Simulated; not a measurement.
# P8Ni4, r2SCAN: a self-consistent calculation at fixed positions

Program: an electronic-structure code (development build), plane waves with its own PAW datasets. The cell is a known structure type with other elements put in, at an estimated volume. It was generated, and needn't be a real material.

## Input

Lengths are in Å, energies in eV and positions fractional. Keys for the starting density, mixing and convergence are left out.

```yaml
crystal:
  lattice:
    - [5.6891, 0.0, 0.0]
    - [0.0, 4.713462, 0.0]
    - [2.84404, 0.0, 6.808006]
  atoms:
    - { symbol: P, position: [0.8261, 0.1147, 0.5805] }
    - { symbol: P, position: [0.6739, 0.6147, 0.9195] }
    - { symbol: P, position: [0.1739, 0.8853, 0.4195] }
    - { symbol: P, position: [0.3261, 0.3853, 0.0805] }
    - { symbol: Ni, position: [0.7277, 0.4605, 0.4158] }
    - { symbol: Ni, position: [0.7723, 0.9605, 0.0842] }
    - { symbol: Ni, position: [0.2723, 0.5395, 0.5842] }
    - { symbol: Ni, position: [0.2277, 0.0395, 0.9158] }
    - { symbol: P, position: [0.5504, 0.7788, 0.6989] }
    - { symbol: P, position: [0.9496, 0.2788, 0.8011] }
    - { symbol: P, position: [0.4496, 0.2212, 0.3011] }
    - { symbol: P, position: [0.0504, 0.7212, 0.1989] }
kpoints:
  mp_grid: { grid: [4, 4, 3], shift: [0.0, 0.0, 0.5] }
magnetization:
  spin_polarized: false
scf:
  occupations: { method: gaussian, width: 0.0135 }
  lower_state_search: "off"
hamiltonian:
  pseudopotentials: { kind: paw }
  xc: r2scan
basis:
  ecutwfc: 500
```

## Result

- Free energy: -29456.7038 eV per cell, -2454.7253 eV per atom (its zero depends on the PAW datasets)
- Energy extrapolated to zero smearing: -29456.7036 eV per cell
- Valence electrons: 112
- k-points at the start of the run: 21
- Spin: not polarised

Electrons near each atom are the smooth valence density's integral over a sphere (radii in Å: P 1.39, Ni 1.38). The spheres may overlap, only waves up to 11 Å⁻¹ are summed, and the values aren't ionic charges.

| Atom | Electrons |
|---|---|
| P 1 | 5.13 |
| P 2 | 5.13 |
| P 3 | 5.13 |
| P 4 | 5.13 |
| Ni 5 | 17.86 |
| Ni 6 | 17.86 |
| Ni 7 | 17.86 |
| Ni 8 | 17.86 |
| P 9 | 5.01 |
| P 10 | 5.01 |
| P 11 | 5.01 |
| P 12 | 5.01 |

Long-wave Fourier components of the smooth valence density, as the integral over the cell of the density times exp(-iG·r), in electrons:

| h k l | d, Å | Re | Im |
|---|---|---|---|
| 1 0 1 | 5.249 | 28.7 | 0.00 |
| 0 1 1 | 3.875 | 43.1 | 0.00 |
| 0 1 -1 | 3.875 | 43.1 | 0.00 |
| 1 0 -1 | 3.548 | -16.4 | 0.00 |
| 1 1 0 | 3.507 | 9.43 | 0.00 |
| 1 -1 0 | 3.507 | 9.43 | 0.00 |
| 1 1 1 | 3.507 | -5.56 | 0.00 |
| 1 -1 1 | 3.507 | 5.56 | 0.00 |
| 0 0 2 | 3.404 | 25.9 | 0.00 |
| 1 1 -1 | 2.835 | -21.0 | 0.00 |
| 1 -1 -1 | 2.835 | 21.0 | 0.00 |
| 1 1 2 | 2.835 | 53.5 | 0.00 |
| 1 -1 2 | 2.835 | 53.5 | 0.00 |
| 0 1 2 | 2.760 | 11.4 | 0.00 |

This state isn't known to be the ground state. Spin polarisation was switched off, and a magnetic state may lie much lower.
